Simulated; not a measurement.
# Sb2Fe2Nd, r2SCAN: a self-consistent calculation at fixed positions

Program: an electronic-structure code (development build), plane waves with its own PAW datasets. The cell is a known structure type with other elements put in, at an estimated volume. It was generated, and needn't be a real material.

## Input

Lengths are in Å, energies in eV and positions fractional. Keys for the starting density, mixing and convergence are left out.

```yaml
crystal:
  lattice:
    - [0.0, 4.503342, 0.0]
    - [4.503342, 0.0, 0.0]
    - [2.251671, 2.251671, -5.342358]
  atoms:
    - { symbol: Sb, position: [0.375, 0.375, 0.25] }
    - { symbol: Sb, position: [0.625, 0.625, 0.75] }
    - { symbol: Fe, position: [0.75, 0.25, 0.5] }
    - { symbol: Fe, position: [0.25, 0.75, 0.5] }
    - { symbol: Nd, position: [0.0, 0.0, 0.0] }
kpoints:
  mp_grid: { grid: [4, 4, 4], shift: [0.0, 0.0, 0.5] }
magnetization:
  spin_polarized: false
scf:
  occupations: { method: methfessel_paxton, width: 0.2705 }
hamiltonian:
  pseudopotentials: { kind: paw }
  xc: r2scan
basis:
  ecutwfc: 500
```

## Result

- Free energy: -29311.9335 eV per cell, -5862.3867 eV per atom (its zero depends on the PAW datasets)
- Energy extrapolated to zero smearing: -29311.9162 eV per cell
- Valence electrons: 76
- k-points at the start of the run: 32 (the crystal's symmetry wasn't imposed)
- Spin: not polarised

Electrons near each atom are the smooth valence density's integral over a sphere (radii in Å: Sb 1.40, Fe 1.40, Nd 1.40). The spheres may overlap, only waves up to 11 Å⁻¹ are summed, and the values aren't ionic charges.

| Atom | Electrons |
|---|---|
| Sb 1 | 13.33 |
| Sb 2 | 13.33 |
| Fe 3 | 15.58 |
| Fe 4 | 15.58 |
| Nd 5 | 11.41 |

Long-wave Fourier components of the smooth valence density, as its integral over the cell times exp(-iG·r), in electrons:

| h k l | d, Å | Re | Im |
|---|---|---|---|
| 0 0 1 | 5.342 | -18.0 | 0.00 |
| 0 1 0 | 4.150 | -6.63 | 0.00 |
| 0 1 1 | 4.150 | -6.63 | 0.00 |
| 1 0 0 | 4.150 | -6.62 | 0.00 |
| 1 0 1 | 4.150 | -6.62 | 0.00 |
| 1 1 1 | 3.184 | 1.80 | 0.00 |
| 1 -1 0 | 3.184 | 1.80 | 0.00 |
| 0 1 2 | 2.793 | 17.7 | 0.00 |
| 0 1 -1 | 2.793 | 17.7 | 0.00 |
| 1 0 2 | 2.793 | 17.7 | 0.00 |
| 1 0 -1 | 2.793 | 17.7 | 0.00 |
| 1 1 0 | 2.735 | 27.4 | 0.00 |
| 1 1 2 | 2.735 | 27.4 | 0.00 |
| 1 -1 1 | 2.735 | 27.4 | 0.00 |

This state isn't known to be the ground state.
